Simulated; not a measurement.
# In2HgSe4, HSE06: a self-consistent calculation at fixed positions

Program: an electronic-structure code (development build), plane waves with its own PAW datasets. The cell is a known structure type with other elements put in, then strained and with its atoms displaced. It was generated, and needn't be a real material. It carries a charge of -1 e.

## Input

Lengths are in Å, energies in eV and positions fractional. Keys for the starting density, mixing and convergence are left out.

```yaml
crystal:
  lattice:
    - [-0.03685, 6.064866, 0.021782]
    - [6.111681, -0.03685, -0.024241]
    - [3.060221, 2.993516, -5.720801]
  atoms:
    - { symbol: In, position: [0.76338, 0.263838, 0.47044] }
    - { symbol: Hg, position: [0.021374, 0.041458, 0.983924] }
    - { symbol: Se, position: [0.373474, 0.383761, 0.724739] }
    - { symbol: Se, position: [0.609311, 0.125874, 0.28033] }
    - { symbol: Se, position: [0.887582, 0.867632, 0.720887] }
    - { symbol: Se, position: [0.139082, 0.569827, 0.268218] }
    - { symbol: In, position: [0.499105, 0.483249, 0.996606] }
kpoints:
  mp_grid: { grid: [2, 2, 2], shift: [0, 0, 0] }
magnetization:
  spin_polarized: false
scf:
  occupations: { method: fermi_dirac, width: 0.0106 }
hamiltonian:
  pseudopotentials: { kind: paw }
  xc: hse06
total_charge: -1
basis:
  ecutwfc: 420
```

## Result

The hybrid ran on the mesh above. Its free energy and density were then corrected to a 4×4×3 mesh, by adding the change that a PBE run showed between the two meshes.

- Free energy: -46896.7333 eV per cell, -6699.5333 eV per atom (its zero depends on the PAW datasets)
- Valence electrons: 111
- k-points at the start of the run: 8
- Spin: not polarised

Electrons near each atom are the smooth valence density's integral over a sphere (radii in Å: In 1.40, Hg 1.40, Se 1.40). The spheres may overlap, only waves up to 11 Å⁻¹ are summed, and the values aren't ionic charges.

| Atom | Electrons |
|---|---|
| In 1 | 11.75 |
| Hg 2 | 18.69 |
| Se 3 | 15.21 |
| Se 4 | 15.24 |
| Se 5 | 15.04 |
| Se 6 | 15.23 |
| In 7 | 11.56 |

Long-wave Fourier components of the smooth valence density, as the integral over the cell of the density times exp(-iG·r), in electrons:

| h k l | d, Å | Re | Im |
|---|---|---|---|
| 0 0 1 | 5.719 | 8.19 | -0.09 |
| 0 1 1 | 5.408 | -0.07 | 9.21 |
| 1 0 0 | 5.374 | 6.24 | 5.40 |
| 0 1 0 | 5.373 | 1.20 | -18.9 |
| 1 0 1 | 5.342 | 7.11 | -9.32 |
| 1 -1 0 | 4.331 | 16.7 | 4.37 |
| 1 1 1 | 4.279 | 14.9 | -6.22 |
| 1 -1 -1 | 3.470 | 25.6 | -48.1 |
| 1 -1 1 | 3.435 | 34.0 | 49.3 |
| 1 1 2 | 3.427 | 34.0 | -45.4 |
| 1 1 0 | 3.425 | 26.1 | 41.1 |
| 0 1 2 | 3.246 | 13.7 | -6.80 |
| 1 0 -1 | 3.238 | 4.19 | -13.0 |
| 0 1 -1 | 3.224 | 10.2 | 1.30 |

This state isn't known to be the ground state.
